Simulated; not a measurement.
# CdSn2Se4, PBE: a self-consistent calculation at fixed positions

Program: an electronic-structure code (development build), plane waves with its own PAW datasets. The cell is a known structure type with other elements put in, then strained and with its atoms displaced. It was generated, and needn't be a real material.

## Input

Lengths are in Å, energies in eV and positions fractional. Keys for the starting density, mixing and convergence are left out.

```yaml
crystal:
  lattice:
    - [0.002352, 6.017547, -0.002244]
    - [6.018117, 0.002352, -0.001038]
    - [3.01124, 3.012124, -5.828788]
  atoms:
    - { symbol: Cd, position: [0.016884, 0.010716, 0.014624] }
    - { symbol: Sn, position: [0.729415, 0.187182, 0.491552] }
    - { symbol: Sn, position: [0.453945, 0.488682, 0.019411] }
    - { symbol: Se, position: [0.399436, 0.389362, 0.763606] }
    - { symbol: Se, position: [0.590458, 0.10829, 0.256064] }
    - { symbol: Se, position: [0.89649, 0.862096, 0.753118] }
    - { symbol: Se, position: [0.151603, 0.598088, 0.261501] }
kpoints:
  mp_grid: { grid: [4, 4, 3], shift: [0.0, 0.0, 0.5] }
magnetization:
  spin_polarized: false
scf:
  occupations: { method: gaussian, width: 0.0959 }
  lower_state_search: "off"
hamiltonian:
  pseudopotentials: { kind: paw }
  xc: pbe
basis:
  ecutwfc: 420
```

## Result

- Free energy: -42179.1324 eV per cell, -6025.5903 eV per atom (its zero depends on the PAW datasets)
- Energy extrapolated to zero smearing: -42179.1282 eV per cell
- Valence electrons: 112
- k-points at the start of the run: 26
- Spin: not polarised

Electrons near each atom are the smooth valence density's integral over a sphere (radii in Å: Cd 1.40, Sn 1.40, Se 1.40). The spheres may overlap, only waves up to 11 Å⁻¹ are summed, and the values aren't ionic charges.

| Atom | Electrons |
|---|---|
| Cd 1 | 18.71 |
| Sn 2 | 12.31 |
| Sn 3 | 12.55 |
| Se 4 | 15.20 |
| Se 5 | 15.19 |
| Se 6 | 14.98 |
| Se 7 | 15.19 |

Long-wave Fourier components of the smooth valence density, as its integral over the cell times exp(-iG·r), in electrons:

| h k l | d, Å | Re | Im |
|---|---|---|---|
| 0 0 1 | 5.827 | 17.4 | -3.59 |
| 1 0 1 | 5.348 | 2.82 | -12.8 |
| 0 1 1 | 5.348 | -1.92 | 6.12 |
| 0 1 0 | 5.346 | 8.03 | -11.4 |
| 1 0 0 | 5.345 | 1.04 | 2.53 |
| 1 1 1 | 4.257 | 16.8 | 0.56 |
| 1 -1 0 | 4.254 | 16.4 | 3.54 |
| 1 1 2 | 3.439 | 25.2 | -44.6 |
| 1 1 0 | 3.436 | 30.4 | 51.5 |
| 1 -1 1 | 3.436 | 40.6 | 43.0 |
| 1 -1 -1 | 3.435 | 28.3 | -45.6 |
| 1 0 2 | 3.265 | 7.76 | 5.65 |
| 0 1 2 | 3.264 | 11.6 | -12.3 |
| 0 1 -1 | 3.263 | 4.51 | 7.09 |

This state isn't known to be the ground state.
